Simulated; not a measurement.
# Hg2Se, HSE06: a self-consistent calculation at fixed positions

Program: an electronic-structure code (development build), plane waves with its own PAW datasets. The cell is a known structure type with other elements put in, then strained and with its atoms displaced. It was generated, and needn't be a real material.

## Input

Lengths are in Å, energies in eV and positions fractional. Keys for the starting density, mixing and convergence are left out.

```yaml
crystal:
  lattice:
    - [2.608687, 4.489641, -0.001265]
    - [-2.579438, 4.472754, -0.009018]
    - [0.00498, -0.003814, 3.30463]
  atoms:
    - { symbol: Hg, position: [0.316695, 0.346103, 0.475594] }
    - { symbol: Hg, position: [0.692566, 0.665421, 0.509749] }
    - { symbol: Se, position: [0.995782, 0.008594, 0.967377] }
kpoints:
  mp_grid: { grid: [2, 2, 3], shift: [0, 0, 0] }
magnetization:
  spin_polarized: false
scf:
  occupations: { method: fermi_dirac }
hamiltonian:
  pseudopotentials: { kind: paw }
  xc: hse06
basis:
  ecutwfc: 420
```

## Result

The hybrid ran on the mesh above. Its free energy and density were then corrected to a 4×4×5 mesh, by adding the change that a PBE run showed between the two meshes.

- Free energy: -33102.8992 eV per cell, -11034.2997 eV per atom (its zero depends on the PAW datasets)
- Valence electrons: 56
- k-points at the start of the run: 8
- Spin: not polarised

Electrons near each atom are the smooth valence density's integral over a sphere (radii in Å: Hg 1.40, Se 1.40). The spheres may overlap, only waves up to 11 Å⁻¹ are summed, and the values aren't ionic charges.

| Atom | Electrons |
|---|---|
| Hg 1 | 18.45 |
| Hg 2 | 18.46 |
| Se 3 | 14.63 |

Long-wave Fourier components of the smooth valence density, as its integral over the cell times exp(-iG·r), in electrons:

| h k l | d, Å | Re | Im |
|---|---|---|---|
| 1 0 0 | 4.503 | 1.11 | 0.70 |
| 1 1 0 | 4.481 | -5.08 | 0.83 |
| 0 1 0 | 4.477 | -3.92 | -0.09 |
| 0 0 1 | 3.305 | -15.5 | 1.10 |
| 1 0 1 | 2.666 | 15.9 | 2.39 |
| 0 1 -1 | 2.664 | 23.6 | -3.70 |
| 1 1 -1 | 2.663 | 20.5 | -3.50 |
| 1 0 -1 | 2.662 | 20.4 | -2.56 |
| 1 1 1 | 2.657 | 24.5 | 1.47 |
| 0 1 1 | 2.654 | 19.7 | 1.59 |
| 2 1 0 | 2.596 | 30.9 | -2.02 |
| 1 -1 0 | 2.594 | 31.2 | 0.94 |
| 1 2 0 | 2.582 | 31.2 | -2.98 |
| 2 0 0 | 2.251 | -4.52 | 1.22 |

This state isn't known to be the ground state.
